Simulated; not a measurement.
# Cs4B2P4, r2SCAN: a self-consistent calculation at fixed positions

Program: an electronic-structure code (development build), plane waves with its own PAW datasets. The cell is a known structure type with other elements put in, at an estimated volume. It was generated, and needn't be a real material.

## Input

Lengths are in Å, energies in eV and positions fractional. Keys for the starting density, mixing and convergence are left out.

```yaml
crystal:
  lattice:
    - [0.0, 0.0, 6.129057]
    - [6.987184, -3.690689, 3.064528]
    - [6.987184, 3.690689, -3.064528]
  atoms:
    - { symbol: Cs, position: [0.3364, 0.0147, 0.6875] }
    - { symbol: Cs, position: [0.6636, 0.9853, 0.3125] }
    - { symbol: Cs, position: [0.1636, 0.6875, 0.0147] }
    - { symbol: Cs, position: [0.8364, 0.3125, 0.9853] }
    - { symbol: B, position: [0.25, 0.5, 0.5] }
    - { symbol: B, position: [0.75, 0.5, 0.5] }
    - { symbol: P, position: [0.348, 0.7393, 0.4353] }
    - { symbol: P, position: [0.652, 0.2607, 0.5647] }
    - { symbol: P, position: [0.152, 0.4353, 0.7393] }
    - { symbol: P, position: [0.848, 0.5647, 0.2607] }
kpoints:
  mp_grid: { grid: [4, 3, 3], shift: [0.0, 0.0, 0.0] }
magnetization:
  spin_polarized: false
scf:
  occupations: { method: fermi_dirac }
  lower_state_search: "off"
hamiltonian:
  pseudopotentials: { kind: paw }
  xc: r2scan
basis:
  ecutwfc: 500
```

## Result

- Free energy: -26094.4033 eV per cell, -2609.4403 eV per atom (its zero depends on the PAW datasets)
- Energy extrapolated to zero smearing: -26094.2706 eV per cell
- Valence electrons: 62
- k-points at the start of the run: 14
- Spin: not polarised

Electrons near each atom are the smooth valence density's integral over a sphere (radii in Å: Cs 1.40, B 1.15, P 1.39). The spheres may overlap, only waves up to 11 Å⁻¹ are summed, and the values aren't ionic charges.

| Atom | Electrons |
|---|---|
| Cs 1 | 6.69 |
| Cs 2 | 6.69 |
| Cs 3 | 6.69 |
| Cs 4 | 6.69 |
| B 5 | 2.42 |
| B 6 | 2.42 |
| P 7 | 4.32 |
| P 8 | 4.32 |
| P 9 | 4.32 |
| P 10 | 4.32 |

Long-wave Fourier components of the smooth valence density, as its integral over the cell times exp(-iG·r), in electrons:

| h k l | d, Å | Re | Im |
|---|---|---|---|
| 0 1 1 | 6.987 | 4.64 | 0.00 |
| 0 1 0 | 6.527 | -4.86 | 0.00 |
| 0 0 1 | 6.527 | -4.86 | 0.00 |
| 0 1 2 | 3.939 | -11.9 | 0.00 |
| 0 2 1 | 3.939 | -11.9 | 0.00 |
| 1 1 1 | 3.909 | 6.49 | 0.00 |
| 1 2 0 | 3.909 | -6.49 | 0.00 |
| 1 -1 -1 | 3.909 | -6.49 | 0.00 |
| 1 0 -2 | 3.909 | 6.49 | 0.00 |
| 0 1 -1 | 3.691 | -8.07 | 0.00 |
| 0 2 2 | 3.494 | -15.4 | 0.00 |
| 0 2 0 | 3.263 | 3.29 | 0.00 |
| 0 0 2 | 3.263 | 3.29 | 0.00 |
| 1 0 1 | 3.084 | 12.7 | 0.00 |

This state isn't known to be the ground state.
